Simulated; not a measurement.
# YSn3, a composed functional: a self-consistent calculation at fixed positions

Program: an electronic-structure code (development build), plane waves with its own PAW datasets. The cell is a known structure type with other elements put in, then strained and with its atoms displaced. It was generated, and needn't be a real material.

## Input

Lengths are in Å, energies in eV and positions fractional. Keys for the starting density, mixing and convergence are left out.

```yaml
crystal:
  lattice:
    - [4.605321, -0.04814, 0.006513]
    - [-0.04814, 4.63739, 0.050614]
    - [0.006513, 0.050614, 4.709078]
  atoms:
    - { symbol: "Y", position: [0.942762, 0.91615, 0.990584] }
    - { symbol: Sn, position: [0.983716, 0.489619, 0.403781] }
    - { symbol: Sn, position: [0.410323, 0.911781, 0.492487] }
    - { symbol: Sn, position: [0.498528, 0.575208, 0.036359] }
kpoints:
  mp_grid: { grid: [4, 4, 4], shift: [0.5, 0.0, 0.5] }
magnetization:
  spin_polarized: false
scf:
  occupations: { method: fermi_dirac }
  lower_state_search: "off"
hamiltonian:
  pseudopotentials: { kind: paw }
  xc:
    exchange: { pbe: { weight: 1.0, kappa: 0.691, mu: 0.2708 } }
    correlation: pbesol
basis:
  ecutwfc: 420
```

## Result

- Free energy: -22099.0555 eV per cell, -5524.7639 eV per atom (its zero depends on the PAW datasets)
- Energy extrapolated to zero smearing: -22099.0167 eV per cell
- Valence electrons: 53
- k-points at the start of the run: 32
- Spin: not polarised

Electrons near each atom are the smooth valence density's integral over a sphere (radii in Å: Y 1.40, Sn 1.40). The spheres may overlap, only waves up to 11 Å⁻¹ are summed, and the values aren't ionic charges.

| Atom | Electrons |
|---|---|
| Y 1 | 9.14 |
| Sn 2 | 12.45 |
| Sn 3 | 12.42 |
| Sn 4 | 12.57 |

Long-wave Fourier components of the smooth valence density, as its integral over the cell times exp(-iG·r), in electrons:

| h k l | d, Å | Re | Im |
|---|---|---|---|
| 0 0 1 | 4.708 | -1.50 | -8.74 |
| 0 1 0 | 4.636 | -4.63 | 13.9 |
| 1 0 0 | 4.605 | -2.02 | -2.06 |
| 0 1 1 | 3.340 | -2.28 | 9.58 |
| 1 -1 0 | 3.302 | -4.09 | 2.66 |
| 1 0 1 | 3.297 | -2.81 | 3.57 |
| 1 0 -1 | 3.287 | -3.15 | 8.27 |
| 0 1 -1 | 3.268 | -3.63 | -3.90 |
| 1 1 0 | 3.233 | -1.14 | -8.72 |
| 1 -1 -1 | 2.720 | 24.0 | -0.49 |
| 1 1 1 | 2.687 | 16.5 | 10.9 |
| 1 -1 1 | 2.687 | 24.9 | 6.13 |
| 1 1 -1 | 2.644 | 20.0 | 4.86 |
| 0 0 2 | 2.354 | 18.1 | 4.14 |

This state isn't known to be the ground state.
